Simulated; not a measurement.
# Ga4Se8Cd2, r2SCAN: a self-consistent calculation at fixed positions

Program: an electronic-structure code (development build), plane waves with its own PAW datasets. The cell is a slab in vacuum. It was generated, and needn't be a real material.

## Input

Lengths are in Å, energies in eV and positions fractional. Keys for the starting density, mixing and convergence are left out.

```yaml
crystal:
  lattice:
    - [6.554671, 0.0, 0.0]
    - [2.408777, -4.824295, 0.0]
    - [0.0, 0.0, 21.566073]
  atoms:
    - { symbol: Ga, position: [0.626585, 0.161462, 0.073337] }
    - { symbol: Ga, position: [0.032428, 0.965407, 0.274986] }
    - { symbol: Se, position: [0.067708, 0.241644, 0.207662] }
    - { symbol: Se, position: [0.515946, 0.038882, 0.426451] }
    - { symbol: Se, position: [0.400364, 0.032093, 0.023271] }
    - { symbol: Se, position: [0.712801, 0.841679, 0.234268] }
    - { symbol: Se, position: [0.901892, 0.703457, 0.099672] }
    - { symbol: Se, position: [0.320394, 0.573386, 0.316321] }
    - { symbol: Se, position: [0.570988, 0.423873, 0.147037] }
    - { symbol: Se, position: [0.988616, 0.274356, 0.362053] }
    - { symbol: Ga, position: [0.049316, 0.43601, 0.02111] }
    - { symbol: Ga, position: [0.429051, 0.250663, 0.228243] }
    - { symbol: Cd, position: [0.212666, 0.844696, 0.120857] }
    - { symbol: Cd, position: [0.676332, 0.609891, 0.329907] }
kpoints:
  mp_grid: { grid: [3, 4, 1], shift: [0.0, 0.5, 0.0] }
magnetization:
  spin_polarized: false
scf:
  occupations: { method: cold, width: 0.0467 }
  lower_state_search: "off"
hamiltonian:
  pseudopotentials: { kind: paw }
  xc: r2scan
basis:
  ecutwfc: 500
```

## Result

- Free energy: -75520.6114 eV per cell, -5394.3294 eV per atom (its zero depends on the PAW datasets)
- Energy extrapolated to zero smearing: -75520.6102 eV per cell
- Valence electrons: 220
- k-points at the start of the run: 6
- Spin: not polarised

Electrons near each atom are the smooth valence density's integral over a sphere (radii in Å: Ga 1.40, Se 1.40, Cd 1.40). The spheres may overlap, only waves up to 11 Å⁻¹ are summed, and the values aren't ionic charges.

| Atom | Electrons |
|---|---|
| Ga 1 | 12.67 |
| Ga 2 | 12.43 |
| Se 3 | 15.32 |
| Se 4 | 14.61 |
| Se 5 | 15.21 |
| Se 6 | 15.35 |
| Se 7 | 15.37 |
| Se 8 | 15.17 |
| Se 9 | 15.50 |
| Se 10 | 15.26 |
| Ga 11 | 12.15 |
| Ga 12 | 12.44 |
| Cd 13 | 18.82 |
| Cd 14 | 19.19 |

Long-wave Fourier components of the smooth valence density, as its integral over the cell times exp(-iG·r), in electrons:

| h k l | d, Å | Re | Im |
|---|---|---|---|
| 0 0 1 | 21.566 | 41.7 | -153 |
| 0 0 2 | 10.783 | -30.2 | -21.5 |
| 0 0 3 | 7.189 | 24.5 | -26.3 |
| 1 0 0 | 5.864 | -9.14 | -0.24 |
| 1 0 1 | 5.659 | 10.8 | -8.82 |
| 1 0 -1 | 5.659 | 2.27 | -13.4 |
| 0 0 4 | 5.391 | -9.33 | -30.8 |
| 1 0 2 | 5.152 | -15.7 | -10.7 |
| 1 0 -2 | 5.152 | -2.04 | -2.88 |
| 1 1 0 | 4.971 | -20.8 | -8.29 |
| 1 1 1 | 4.844 | -12.9 | 11.4 |
| 1 1 -1 | 4.844 | 2.54 | 15.0 |
| 0 1 0 | 4.824 | 7.25 | -6.53 |
| 0 1 1 | 4.708 | 4.64 | 3.04 |

This state isn't known to be the ground state.
